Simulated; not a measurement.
# Ga2Ba2Ge2H2, a composed functional: a self-consistent calculation at fixed positions

Program: an electronic-structure code (development build), plane waves with its own PAW datasets. The cell is strained, with displaced atoms. It was generated, and needn't be a real material.

## Input

Lengths are in Å, energies in eV and positions fractional. Keys for the starting density, mixing and convergence are left out.

```yaml
crystal:
  lattice:
    - [2.265071, 3.928405, -5.262164]
    - [-2.029208, 3.688976, -0.074266]
    - [2.452982, 3.830388, 5.269697]
  atoms:
    - { symbol: Ga, position: [0.067525, 0.64709, 0.617076] }
    - { symbol: Ga, position: [0.574406, 0.678961, 0.096619] }
    - { symbol: Ba, position: [0.963671, 0.031654, 0.993797] }
    - { symbol: Ba, position: [0.512962, 0.97436, 0.511734] }
    - { symbol: Ge, position: [0.454744, 0.345742, 0.891172] }
    - { symbol: Ge, position: [0.935136, 0.383714, 0.385265] }
    - { symbol: H, position: [0.409211, 0.646755, 0.294763] }
    - { symbol: H, position: [0.894002, 0.650055, 0.78407] }
kpoints:
  mp_grid: { grid: [3, 5, 3], shift: [0.0, 0.5, 0.0] }
magnetization:
  spin_polarized: false
scf:
  occupations: { method: fermi_dirac, width: 0.0295 }
  lower_state_search: "off"
hamiltonian:
  pseudopotentials: { kind: paw }
  xc: { exchange: r2scan, correlation: pbesol }
basis:
  ecutwfc: 500
```

## Result

- Free energy: -28193.3850 eV per cell, -3524.1731 eV per atom (its zero depends on the PAW datasets)
- Energy extrapolated to zero smearing: -28193.3850 eV per cell
- Valence electrons: 76
- k-points at the start of the run: 23
- Spin: not polarised

Electrons near each atom are the smooth valence density's integral over a sphere (radii in Å: Ga 1.40, Ba 1.40, Ge 1.40, H 0.66). The spheres may overlap, only waves up to 11 Å⁻¹ are summed, and the values aren't ionic charges.

| Atom | Electrons |
|---|---|
| Ga 1 | 12.02 |
| Ga 2 | 12.10 |
| Ba 3 | 7.37 |
| Ba 4 | 7.36 |
| Ge 5 | 13.04 |
| Ge 6 | 13.00 |
| H 7 | 0.66 |
| H 8 | 0.70 |

Long-wave Fourier components of the smooth valence density, as its integral over the cell times exp(-iG·r), in electrons:

| h k l | d, Å | Re | Im |
|---|---|---|---|
| 0 0 1 | 6.372 | 1.15 | 1.65 |
| 1 0 0 | 6.238 | -0.54 | 4.30 |
| 1 0 -1 | 5.263 | -30.2 | 3.55 |
| 1 1 0 | 3.953 | -3.68 | -0.09 |
| 1 0 1 | 3.936 | -11.0 | 1.32 |
| 0 1 1 | 3.858 | 2.93 | -1.39 |
| 1 1 1 | 3.773 | -9.36 | 2.75 |
| 0 1 0 | 3.648 | -16.4 | 2.00 |
| 1 0 -2 | 3.231 | -1.83 | 2.37 |
| 0 0 2 | 3.186 | 13.6 | 2.26 |
| 2 0 -1 | 3.178 | -0.76 | -2.11 |
| 2 0 0 | 3.119 | 34.3 | 0.57 |
| 2 1 0 | 3.097 | 11.2 | -2.18 |
| 1 1 -1 | 3.057 | 37.0 | -1.65 |

This state isn't known to be the ground state.
